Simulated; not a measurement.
# Ca11N3, PBE: a self-consistent calculation at fixed positions

Program: an electronic-structure code (development build), plane waves with its own PAW datasets. The system is an isolated atom, molecule or cluster in a periodic box.

## Input

Lengths are in Å, energies in eV and positions fractional. Keys for the starting density, mixing and convergence are left out.

```yaml
crystal:
  lattice:
    - [17.827775, 0.0, 0.0]
    - [0.0, 17.302146, 0.0]
    - [0.0, 0.0, 17.452531]
  atoms:
    - { symbol: Ca, position: [0.477570443, 0.486020574, 0.537364201] }
    - { symbol: Ca, position: [0.511286331, 0.660137309, 0.606504061] }
    - { symbol: "N", position: [0.413419586, 0.377133995, 0.578803962] }
    - { symbol: "N", position: [0.542987591, 0.594997487, 0.494755057] }
    - { symbol: Ca, position: [0.574985717, 0.530196008, 0.381385526] }
    - { symbol: Ca, position: [0.303451845, 0.423288159, 0.520890639] }
    - { symbol: Ca, position: [0.4344288, 0.639342308, 0.436537987] }
    - { symbol: Ca, position: [0.652919852, 0.5487428, 0.551230262] }
    - { symbol: Ca, position: [0.445789367, 0.31267055, 0.465112356] }
    - { symbol: Ca, position: [0.381786243, 0.441194396, 0.690023687] }
    - { symbol: Ca, position: [0.522657677, 0.33021293, 0.637144273] }
    - { symbol: Ca, position: [0.696548155, 0.392772745, 0.651446711] }
    - { symbol: Ca, position: [0.542850331, 0.357657497, 0.309976313] }
    - { symbol: "N", position: [0.326261459, 0.68732945, 0.377648664] }
kpoints:
  mp_grid: { grid: [1, 1, 1], shift: [0.0, 0.0, 0.0] }
magnetization:
  spin_polarized: true
scf:
  occupations: { method: fermi_dirac }
hamiltonian:
  pseudopotentials: { kind: paw }
  xc: pbe
basis:
  ecutwfc: 420
```

## Result

- Free energy: -21125.7230 eV per cell, -1508.9802 eV per atom (its zero depends on the PAW datasets)
- Energy extrapolated to zero smearing: -21125.4527 eV per cell
- Valence electrons: 125
- k-points at the start of the run: 1
- Spin: collinear
- Total spin moment of the cell: about 0.4 μB

Electrons near each atom are the smooth valence density's integral over a sphere (radii in Å: Ca 1.40, N 1.02). The spheres may overlap, only waves up to 11 Å⁻¹ are summed, and the values aren't ionic charges. The spin moments are the program's own, from other spheres that don't overlap.

| Atom | Electrons | Spin moment, μB |
|---|---|---|
| Ca 1 | 8.64 | -0.02 |
| Ca 2 | 8.45 | -0.02 |
| N 3 | 4.78 | -0.01 |
| N 4 | 4.78 | -0.02 |
| Ca 5 | 8.47 | -0.02 |
| Ca 6 | 8.43 | -0.01 |
| Ca 7 | 8.53 | 0.00 |
| Ca 8 | 8.47 | -0.03 |
| Ca 9 | 8.46 | -0.01 |
| Ca 10 | 8.46 | -0.02 |
| Ca 11 | 8.47 | -0.03 |
| Ca 12 | 8.33 | -0.09 |
| Ca 13 | 8.32 | -0.03 |
| N 14 | 4.29 | 1.54 |

Long-wave Fourier components of the smooth valence density, as its integral over the cell times exp(-iG·r), in electrons:

| h k l | d, Å | Re | Im |
|---|---|---|---|
| 1 0 0 | 17.828 | -95.8 | -3.90 |
| 0 0 1 | 17.453 | -93.8 | 14.0 |
| 0 1 0 | 17.302 | -89.5 | -15.5 |
| 1 0 1 | 12.471 | 69.3 | -1.88 |
| 1 0 -1 | 12.471 | 74.7 | 12.4 |
| 1 1 0 | 12.416 | 67.3 | 10.9 |
| 1 -1 0 | 12.416 | 66.8 | -10.7 |
| 0 1 1 | 12.287 | 77.0 | -5.81 |
| 0 1 -1 | 12.287 | 58.1 | 18.8 |
| 1 1 1 | 10.117 | -52.0 | -2.98 |
| 1 1 -1 | 10.117 | -43.6 | -6.45 |
| 1 -1 1 | 10.117 | -51.1 | 12.2 |
| 1 -1 -1 | 10.117 | -56.0 | -7.00 |
| 2 0 0 | 8.914 | 39.9 | 5.35 |

This state isn't known to be the ground state.
